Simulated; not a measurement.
# PdCl2O2H4, PBE: a self-consistent calculation at fixed positions

Program: an electronic-structure code (development build), plane waves with its own PAW datasets. The cell is a known structure type with other elements put in, at an estimated volume. It was generated, and needn't be a real material.

## Input

Lengths are in Å, energies in eV and positions fractional. Keys for the starting density, mixing and convergence are left out.

```yaml
crystal:
  lattice:
    - [3.71461866, 4.29827949, 0.0]
    - [3.71461866, -4.29827949, 0.0]
    - [0.57137436, 0.0, -3.62389737]
  atoms:
    - { symbol: Pd, position: [0.0, 0.0, 0.0], spin: 1.0 }
    - { symbol: Cl, position: [0.2441, 0.2441, 0.4297] }
    - { symbol: Cl, position: [0.7559, 0.7559, 0.5703] }
    - { symbol: O, position: [0.2363, 0.7637, 0.0] }
    - { symbol: O, position: [0.7637, 0.2363, 0.0] }
    - { symbol: H, position: [0.390414, 0.770499, 0.852232] }
    - { symbol: H, position: [0.229501, 0.609586, 0.147768] }
    - { symbol: H, position: [0.609586, 0.229501, 0.147768] }
    - { symbol: H, position: [0.770499, 0.390414, 0.852232] }
kpoints:
  mp_grid: { grid: [3, 3, 5], shift: [0.5, 0.5, 0.0] }
magnetization:
  spin_polarized: true
scf:
  occupations: { method: fermi_dirac }
hamiltonian:
  pseudopotentials: { kind: paw }
  xc: pbe
basis:
  ecutwfc: 420
```

## Result

- Free energy: -10331.5212 eV per cell, -1147.9468 eV per atom (its zero depends on the PAW datasets)
- Energy extrapolated to zero smearing: -10331.4806 eV per cell
- Valence electrons: 48
- k-points at the start of the run: 16
- Spin: collinear
- Total spin moment of the cell: about 1.6 μB

Electrons near each atom are the smooth valence density's integral over a sphere (radii in Å: Pd 1.40, Cl 1.28, O 0.95, H 0.66). The spheres may overlap, only waves up to 11 Å⁻¹ are summed, and the values aren't ionic charges. The spin moments are the program's own, from other spheres that don't overlap.

| Atom | Electrons | Spin moment, μB |
|---|---|---|
| Pd 1 | 17.21 | 0.89 |
| Cl 2 | 6.20 | 0.16 |
| Cl 3 | 6.20 | 0.16 |
| O 4 | 6.02 | 0.02 |
| O 5 | 6.02 | 0.02 |
| H 6 | 1.02 | 0.00 |
| H 7 | 1.02 | 0.00 |
| H 8 | 1.02 | 0.00 |
| H 9 | 1.02 | 0.00 |

Long-wave Fourier components of the smooth valence density, as its integral over the cell times exp(-iG·r), in electrons:

| h k l | d, Å | Re | Im |
|---|---|---|---|
| 0 1 0 | 5.581 | 16.0 | 0.00 |
| 1 0 0 | 5.581 | 16.0 | 0.00 |
| 1 -1 0 | 4.298 | 11.9 | 0.00 |
| 1 1 0 | 3.669 | 15.5 | 0.00 |
| 0 0 1 | 3.624 | 16.4 | 0.00 |
| 1 0 1 | 3.219 | 8.67 | 0.00 |
| 0 1 1 | 3.219 | 8.67 | 0.00 |
| 0 1 -1 | 2.887 | 14.5 | 0.00 |
| 1 0 -1 | 2.887 | 14.5 | 0.00 |
| 1 1 1 | 2.806 | 26.7 | 0.00 |
| 0 2 0 | 2.791 | -4.55 | 0.00 |
| 2 0 0 | 2.791 | -4.55 | 0.00 |
| 1 -1 1 | 2.771 | -3.98 | 0.00 |
| 1 -1 -1 | 2.771 | -3.98 | 0.00 |

This state isn't known to be the ground state.
